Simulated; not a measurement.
# Ga2H2I2, r2SCAN: a self-consistent calculation at fixed positions

Program: an electronic-structure code (development build), plane waves with its own PAW datasets. The cell is a known structure type with other elements put in, at an estimated volume, with no exact symmetry. It was generated, and needn't be a real material.

## Input

Lengths are in Å, energies in eV and positions fractional. Keys for the starting density, mixing and convergence are left out.

```yaml
crystal:
  lattice:
    - [4.30530682, 0.00098277, -0.00225002]
    - [0.00098277, 4.30747428, 0.02517299]
    - [-0.00366549, 0.04101764, 6.98494783]
  atoms:
    - { symbol: Ga, position: [0.027511, 0.494001, 0.183398] }
    - { symbol: Ga, position: [0.466414, 0.996532, 0.817292] }
    - { symbol: H, position: [0.030529, 0.984523, 0.964937] }
    - { symbol: H, position: [0.507593, 0.467308, 0.018526] }
    - { symbol: I, position: [0.941027, 0.554343, 0.67694] }
    - { symbol: I, position: [0.449636, 0.054428, 0.3394] }
kpoints:
  mp_grid: { grid: [4, 4, 3], shift: [0.0, 0.5, 0.5] }
magnetization:
  spin_polarized: false
scf:
  occupations: { method: fermi_dirac, width: 0.1034 }
  lower_state_search: "off"
hamiltonian:
  pseudopotentials: { kind: paw }
  xc: r2scan
basis:
  ecutwfc: 500
```

## Result

- Free energy: -22665.7120 eV per cell, -3777.6187 eV per atom (its zero depends on the PAW datasets)
- Energy extrapolated to zero smearing: -22665.6445 eV per cell
- Valence electrons: 62
- k-points at the start of the run: 24
- Spin: not polarised

Electrons near each atom are the smooth valence density's integral over a sphere (radii in Å: Ga 1.40, H 0.66, I 1.40). The spheres may overlap, only waves up to 11 Å⁻¹ are summed, and the values aren't ionic charges.

| Atom | Electrons |
|---|---|
| Ga 1 | 11.55 |
| Ga 2 | 11.54 |
| H 3 | 0.52 |
| H 4 | 0.52 |
| I 5 | 15.05 |
| I 6 | 15.06 |

Long-wave Fourier components of the smooth valence density, as its integral over the cell times exp(-iG·r), in electrons:

| h k l | d, Å | Re | Im |
|---|---|---|---|
| 0 0 1 | 6.985 | -3.28 | 0.82 |
| 0 1 0 | 4.307 | -0.01 | -0.26 |
| 1 0 0 | 4.305 | -0.17 | -3.49 |
| 0 1 1 | 3.686 | -8.42 | -0.83 |
| 1 0 -1 | 3.667 | 7.60 | -3.46 |
| 1 0 1 | 3.663 | -5.47 | 0.22 |
| 0 1 -1 | 3.647 | 6.42 | 1.20 |
| 0 0 2 | 3.492 | -23.3 | 1.41 |
| 1 1 0 | 3.046 | -36.9 | -0.87 |
| 1 -1 0 | 3.044 | -32.3 | -13.2 |
| 1 -1 -1 | 2.800 | -2.37 | 5.61 |
| 1 1 1 | 2.800 | 6.88 | -0.56 |
| 1 1 -1 | 2.784 | 0.12 | -0.08 |
| 1 -1 1 | 2.781 | 5.19 | 5.46 |

This state isn't known to be the ground state.
